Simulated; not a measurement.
# DyReO6Ba2, PBE: a self-consistent calculation at fixed positions

Program: an electronic-structure code (development build), plane waves with its own PAW datasets. The cell is a known structure type with other elements put in, at an estimated volume. It was generated, and needn't be a real material.

## Input

Lengths are in Å, energies in eV and positions fractional. Keys for the starting density, mixing and convergence are left out.

```yaml
crystal:
  lattice:
    - [0.0, 4.149184, 4.149184]
    - [4.149184, 0.0, 4.149184]
    - [4.149184, 4.149184, 0.0]
  atoms:
    - { symbol: Dy, position: [0.5, 0.5, 0.5] }
    - { symbol: Re, position: [0.0, 0.0, 0.0] }
    - { symbol: O, position: [0.75, 0.25, 0.25] }
    - { symbol: O, position: [0.25, 0.75, 0.25] }
    - { symbol: O, position: [0.25, 0.75, 0.75] }
    - { symbol: O, position: [0.75, 0.25, 0.75] }
    - { symbol: O, position: [0.25, 0.25, 0.75] }
    - { symbol: O, position: [0.75, 0.75, 0.25] }
    - { symbol: Ba, position: [0.25, 0.25, 0.25] }
    - { symbol: Ba, position: [0.75, 0.75, 0.75] }
kpoints:
  mp_grid: { grid: [4, 4, 4], shift: [0.0, 0.0, 0.0] }
magnetization:
  spin_polarized: false
scf:
  occupations: { method: fermi_dirac }
  lower_state_search: "off"
hamiltonian:
  pseudopotentials: { kind: paw }
  xc: pbe
basis:
  ecutwfc: 420
```

## Result

- Free energy: -36782.8568 eV per cell, -3678.2857 eV per atom (its zero depends on the PAW datasets)
- Energy extrapolated to zero smearing: -36782.5197 eV per cell
- Valence electrons: 91
- k-points at the start of the run: 8
- Spin: not polarised

Electrons near each atom are the smooth valence density's integral over a sphere (radii in Å: Dy 1.40, Re 1.40, O 0.95, Ba 1.40). The spheres may overlap, only waves up to 11 Å⁻¹ are summed, and the values aren't ionic charges.

| Atom | Electrons |
|---|---|
| Dy 1 | 18.78 |
| Re 2 | 13.72 |
| O 3 | 5.69 |
| O 4 | 5.69 |
| O 5 | 5.69 |
| O 6 | 5.69 |
| O 7 | 5.69 |
| O 8 | 5.69 |
| Ba 9 | 7.38 |
| Ba 10 | 7.38 |

Long-wave Fourier components of the smooth valence density, as its integral over the cell times exp(-iG·r), in electrons:

| h k l | d, Å | Re | Im |
|---|---|---|---|
| 0 0 1 | 4.791 | -4.85 | 0.00 |
| 0 1 0 | 4.791 | -4.85 | 0.00 |
| 1 0 0 | 4.791 | -4.85 | 0.00 |
| 1 1 1 | 4.791 | -4.85 | 0.00 |
| 0 1 1 | 4.149 | 25.4 | 0.00 |
| 1 0 1 | 4.149 | 25.4 | 0.00 |
| 1 1 0 | 4.149 | 25.4 | 0.00 |
| 0 1 -1 | 2.934 | 18.0 | 0.00 |
| 1 0 -1 | 2.934 | 18.0 | 0.00 |
| 1 1 2 | 2.934 | 18.0 | 0.00 |
| 1 -1 0 | 2.934 | 18.0 | 0.00 |
| 1 2 1 | 2.934 | 18.0 | 0.00 |
| 2 1 1 | 2.934 | 18.0 | 0.00 |
| 0 1 2 | 2.502 | -4.41 | 0.00 |

This state isn't known to be the ground state.
